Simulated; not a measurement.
# HfLi2F6, a composed functional: a self-consistent calculation at fixed positions

Program: an electronic-structure code (development build), plane waves with its own PAW datasets. The cell matches entry 4331655 of the Crystallography Open Database, at 0.986 times its volume per atom.

## Input

Lengths are in Å, energies in eV and positions fractional. Keys for the starting density, mixing and convergence are left out.

```yaml
crystal:
  lattice:
    - [2.475598, 4.287858, 0.0]
    - [-2.475598, 4.287858, 0.0]
    - [0.0, 0.0, 4.62286]
  atoms:
    - { symbol: Hf, position: [0.0, 0.0, 0.0] }
    - { symbol: Li, position: [0.3333, 0.3334, 0.5] }
    - { symbol: Li, position: [0.6667, 0.6666, 0.5] }
    - { symbol: F, position: [0.0, 0.3278, 0.2554] }
    - { symbol: F, position: [0.6722, 0.0, 0.2554] }
    - { symbol: F, position: [0.3278, 0.6722, 0.2554] }
    - { symbol: F, position: [0.6722, 0.3278, 0.7446] }
    - { symbol: F, position: [0.3278, 0.0, 0.7446] }
    - { symbol: F, position: [0.0, 0.6722, 0.7446] }
kpoints:
  mp_grid: { grid: [4, 4, 4], shift: [0.0, 0.0, 0.0] }
magnetization:
  spin_polarized: false
scf:
  occupations: { method: fermi_dirac, width: 0.0118 }
  lower_state_search: "off"
hamiltonian:
  pseudopotentials: { kind: paw }
  xc: { exchange: { pbe: 0.86, rpw86: 0.14 }, correlation: pbe }
basis:
  ecutwfc: 420
```

## Result

- Free energy: -21011.4047 eV per cell, -2334.6005 eV per atom (its zero depends on the PAW datasets)
- Energy extrapolated to zero smearing: -21011.4047 eV per cell
- Valence electrons: 74
- k-points at the start of the run: 24
- Spin: not polarised

Electrons near each atom are the smooth valence density's integral over a sphere (radii in Å: Hf 1.40, Li 1.40, F 0.96). The spheres may overlap, only waves up to 11 Å⁻¹ are summed, and the values aren't ionic charges.

| Atom | Electrons |
|---|---|
| Hf 1 | 24.47 |
| Li 2 | 3.51 |
| Li 3 | 3.51 |
| F 4 | 6.77 |
| F 5 | 6.77 |
| F 6 | 6.77 |
| F 7 | 6.77 |
| F 8 | 6.77 |
| F 9 | 6.77 |

Long-wave Fourier components of the smooth valence density, as its integral over the cell times exp(-iG·r), in electrons:

| h k l | d, Å | Re | Im |
|---|---|---|---|
| 0 0 1 | 4.623 | 15.3 | 0.00 |
| 0 1 0 | 4.288 | 19.1 | 0.00 |
| 1 0 0 | 4.288 | 19.1 | 0.00 |
| 1 1 0 | 4.288 | 19.1 | 0.00 |
| 0 1 1 | 3.144 | 19.6 | 0.00 |
| 0 1 -1 | 3.144 | 19.6 | 0.00 |
| 1 1 1 | 3.144 | 19.6 | 0.00 |
| 1 1 -1 | 3.144 | 19.6 | 0.00 |
| 1 0 1 | 3.144 | 19.6 | 0.00 |
| 1 0 -1 | 3.144 | 19.6 | 0.00 |
| 1 2 0 | 2.476 | 3.87 | 0.00 |
| 1 -1 0 | 2.476 | 3.87 | 0.00 |
| 2 1 0 | 2.476 | 3.87 | 0.00 |
| 0 0 2 | 2.311 | -10.2 | 0.00 |

This state isn't known to be the ground state.
